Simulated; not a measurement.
# K2Sb2F6, r2SCAN: a self-consistent calculation at fixed positions

Program: an electronic-structure code (development build), plane waves with its own PAW datasets. The cell is a known structure type with other elements put in, then strained and with its atoms displaced. It was generated, and needn't be a real material.

## Input

Lengths are in Å, energies in eV and positions fractional. Keys for the starting density, mixing and convergence are left out.

```yaml
crystal:
  lattice:
    - [2.209679, -5.184163, -0.014709]
    - [2.217462, -2.127618, -4.705619]
    - [4.944766, 5.190519, 0.00704]
  atoms:
    - { symbol: K, position: [0.702788, 0.636833, 0.086963] }
    - { symbol: K, position: [0.309737, 0.363965, 0.984312] }
    - { symbol: Sb, position: [0.29599, 0.835206, 0.472295] }
    - { symbol: Sb, position: [0.677144, 0.171281, 0.533319] }
    - { symbol: F, position: [0.777203, 0.761123, 0.683146] }
    - { symbol: F, position: [0.157183, 0.093569, 0.660622] }
    - { symbol: F, position: [0.408975, 0.488147, 0.64484] }
    - { symbol: F, position: [0.250587, 0.22525, 0.343668] }
    - { symbol: F, position: [0.841834, 0.899376, 0.335565] }
    - { symbol: F, position: [0.583185, 0.515856, 0.350728] }
kpoints:
  mp_grid: { grid: [4, 4, 3], shift: [0.5, 0.0, 0.0] }
magnetization:
  spin_polarized: false
scf:
  occupations: { method: fermi_dirac }
  lower_state_search: "off"
hamiltonian:
  pseudopotentials: { kind: paw }
  xc: r2scan
basis:
  ecutwfc: 500
```

## Result

- Free energy: -20941.2325 eV per cell, -2094.1232 eV per atom (its zero depends on the PAW datasets)
- Energy extrapolated to zero smearing: -20941.2009 eV per cell
- Valence electrons: 90
- k-points at the start of the run: 24
- Spin: not polarised

Electrons near each atom are the smooth valence density's integral over a sphere (radii in Å: K 1.40, Sb 1.40, F 0.96). The spheres may overlap, only waves up to 11 Å⁻¹ are summed, and the values aren't ionic charges.

| Atom | Electrons |
|---|---|
| K 1 | 7.88 |
| K 2 | 7.84 |
| Sb 3 | 13.29 |
| Sb 4 | 13.24 |
| F 5 | 6.73 |
| F 6 | 6.77 |
| F 7 | 6.83 |
| F 8 | 6.78 |
| F 9 | 6.77 |
| F 10 | 6.81 |

Long-wave Fourier components of the smooth valence density, as its integral over the cell times exp(-iG·r), in electrons:

| h k l | d, Å | Re | Im |
|---|---|---|---|
| 0 0 1 | 6.377 | -32.6 | -2.37 |
| 1 1 0 | 4.728 | 5.24 | 1.85 |
| 1 0 -1 | 4.719 | 3.48 | -0.22 |
| 0 1 0 | 4.698 | 1.93 | 0.28 |
| 1 1 -1 | 4.352 | -15.3 | -1.03 |
| 0 1 1 | 4.332 | -14.1 | 1.86 |
| 1 0 0 | 4.327 | -14.8 | -0.71 |
| 1 0 -2 | 3.419 | -17.7 | -6.23 |
| 1 1 1 | 3.413 | -20.2 | 1.10 |
| 0 1 -1 | 3.400 | -16.9 | -1.16 |
| 0 0 2 | 3.189 | 10.1 | -3.45 |
| 1 1 -2 | 3.014 | 11.4 | 1.58 |
| 0 1 2 | 3.009 | 2.51 | -1.30 |
| 1 0 1 | 3.000 | 7.91 | 2.44 |

This state isn't known to be the ground state.
